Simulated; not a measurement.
# Ca2Mg4Sb4, PBE: a self-consistent calculation at fixed positions

Program: an electronic-structure code (development build), plane waves with its own PAW datasets. The cell is strained, with displaced atoms. It was generated, and needn't be a real material.

## Input

Lengths are in Å, energies in eV and positions fractional. Keys for the starting density, mixing and convergence are left out.

```yaml
crystal:
  lattice:
    - [6.909264, 4.086511, -0.086489]
    - [-2.260604, 4.012927, 0.122407]
    - [4.415038, 0.168613, 7.496402]
  atoms:
    - { symbol: Ca, position: [0.013076, 0.9779, 0.991603] }
    - { symbol: Ca, position: [0.507624, 0.484979, 0.99979] }
    - { symbol: Mg, position: [0.342626, 0.308609, 0.633262] }
    - { symbol: Mg, position: [0.84301, 0.808686, 0.634714] }
    - { symbol: Mg, position: [0.1366, 0.189873, 0.369523] }
    - { symbol: Mg, position: [0.662667, 0.66797, 0.367368] }
    - { symbol: Sb, position: [0.048628, 0.615352, 0.249686] }
    - { symbol: Sb, position: [0.544994, 0.116133, 0.242491] }
    - { symbol: Sb, position: [0.463002, 0.88384, 0.75904] }
    - { symbol: Sb, position: [0.959739, 0.3624, 0.748894] }
kpoints:
  mp_grid: { grid: [3, 4, 3], shift: [0.5, 0.5, 0.5] }
magnetization:
  spin_polarized: false
scf:
  occupations: { method: fermi_dirac }
  lower_state_search: "off"
hamiltonian:
  pseudopotentials: { kind: paw }
  xc: pbe
basis:
  ecutwfc: 420
```

## Result

- Free energy: -37273.8525 eV per cell, -3727.3852 eV per atom (its zero depends on the PAW datasets)
- Energy extrapolated to zero smearing: -37273.8521 eV per cell
- Valence electrons: 120
- k-points at the start of the run: 18
- Spin: not polarised

Electrons near each atom are the smooth valence density's integral over a sphere (radii in Å: Ca 1.40, Mg 1.40, Sb 1.40). The spheres may overlap, only waves up to 11 Å⁻¹ are summed, and the values aren't ionic charges.

| Atom | Electrons |
|---|---|
| Ca 1 | 8.38 |
| Ca 2 | 8.40 |
| Mg 3 | 8.90 |
| Mg 4 | 8.96 |
| Mg 5 | 8.97 |
| Mg 6 | 8.90 |
| Sb 7 | 13.32 |
| Sb 8 | 13.25 |
| Sb 9 | 13.29 |
| Sb 10 | 13.31 |

Long-wave Fourier components of the smooth valence density, as the integral over the cell of the density times exp(-iG·r), in electrons:

| h k l | d, Å | Re | Im |
|---|---|---|---|
| 0 0 1 | 7.591 | -5.86 | 0.64 |
| 1 0 0 | 7.160 | 1.02 | 0.55 |
| 1 0 1 | 7.030 | -2.17 | -1.09 |
| 0 1 0 | 4.469 | 0.02 | -1.31 |
| 0 1 -1 | 4.339 | 0.86 | -1.40 |
| 1 0 -1 | 4.324 | -2.16 | -0.36 |
| 1 0 2 | 4.238 | -0.18 | 0.78 |
| 1 1 0 | 4.029 | -25.7 | -0.49 |
| 2 0 1 | 4.012 | -22.3 | -1.04 |
| 1 -1 1 | 3.954 | -24.2 | -0.28 |
| 0 0 2 | 3.796 | -32.3 | 0.79 |
| 1 1 1 | 3.612 | 39.1 | 0.91 |
| 1 -1 0 | 3.591 | 6.13 | -0.63 |
| 2 0 0 | 3.580 | 37.2 | -3.78 |

This state isn't known to be the ground state.
